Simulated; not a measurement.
# In2Au4Pr2, r2SCAN +U: a self-consistent calculation at fixed positions

Program: an electronic-structure code (development build), plane waves with its own PAW datasets. The cell is strained, with displaced atoms. It was generated, and needn't be a real material.

## Input

Lengths are in Å, energies in eV and positions fractional. Keys for the starting density, mixing and convergence are left out.

```yaml
crystal:
  lattice:
    - [-3.483196, 6.963049, 3.481022]
    - [3.482378, -0.001003, 3.482209]
    - [3.482719, 3.481957, -0.001343]
  atoms:
    - { symbol: In, position: [0.008595, 0.95955, 0.018549], spin: 0.0 }
    - { symbol: In, position: [0.491552, 0.515318, 0.01058], spin: 0.0 }
    - { symbol: Au, position: [0.111906, 0.350557, 0.268184], spin: 0.0 }
    - { symbol: Au, position: [0.61994, 0.874743, 0.228923], spin: 0.0 }
    - { symbol: Au, position: [0.389413, 0.119868, 0.735118], spin: 0.0 }
    - { symbol: Au, position: [0.878176, 0.620461, 0.721756], spin: 0.0 }
    - { symbol: Pr, position: [0.25022, 0.771962, 0.477976], spin: 2.0 }
    - { symbol: Pr, position: [0.764261, 0.267034, 0.466843], spin: -2.0 }
kpoints:
  mp_grid: { grid: [3, 4, 5], shift: [0.0, 0.5, 0.5] }
magnetization:
  spin_polarized: true
scf:
  occupations: { method: fermi_dirac, width: 0.0101 }
hamiltonian:
  pseudopotentials: { kind: paw }
  xc: r2scan
  hubbard:
    projectors: all-electron-ortho-atomic
    sites: [{ species: Pr, l: f, u_eff: 3.76 }]
basis:
  ecutwfc: 500
```

## Result

- Free energy: -77779.6730 eV per cell, -9722.4591 eV per atom (its zero depends on the PAW datasets)
- Energy extrapolated to zero smearing: -77779.6727 eV per cell
- Valence electrons: 128
- k-points at the start of the run: 30
- Spin: collinear
- Total spin moment of the cell: about 0.0 μB

Electrons near each atom are the smooth valence density's integral over a sphere (radii in Å: In 1.40, Au 1.40, Pr 1.40). The spheres may overlap, only waves up to 11 Å⁻¹ are summed, and the values aren't ionic charges. The spin moments are the program's own, from other spheres that don't overlap.

| Atom | Electrons | Spin moment, μB |
|---|---|---|
| In 1 | 11.51 | 0.00 |
| In 2 | 11.48 | 0.00 |
| Au 3 | 18.02 | 0.00 |
| Au 4 | 17.95 | 0.00 |
| Au 5 | 17.97 | 0.00 |
| Au 6 | 17.99 | 0.00 |
| Pr 7 | 10.47 | 2.00 |
| Pr 8 | 10.49 | -1.99 |

Long-wave Fourier components of the smooth valence density, as its integral over the cell times exp(-iG·r), in electrons:

| h k l | d, Å | Re | Im |
|---|---|---|---|
| 1 0 0 | 8.041 | 0.76 | 0.28 |
| 0 1 0 | 4.200 | 1.73 | 1.87 |
| 1 0 1 | 4.200 | -3.92 | -1.35 |
| 0 1 1 | 4.200 | 1.09 | 3.21 |
| 0 0 1 | 4.022 | -0.36 | -4.48 |
| 1 -1 0 | 4.022 | 0.76 | -2.58 |
| 2 0 0 | 4.021 | 9.55 | 1.38 |
| 1 1 1 | 4.020 | 2.06 | -0.36 |
| 1 -1 -1 | 3.483 | -22.1 | 5.50 |
| 1 1 0 | 3.483 | -22.3 | -3.85 |
| 2 0 1 | 3.482 | -22.2 | -4.36 |
| 1 0 -1 | 3.196 | -3.76 | 2.12 |
| 2 -1 0 | 3.196 | 0.28 | -3.83 |
| 2 1 1 | 3.195 | 1.29 | 2.77 |

This state isn't known to be the ground state. An open f shell has many self-consistent states, and a run often ends in a higher one.
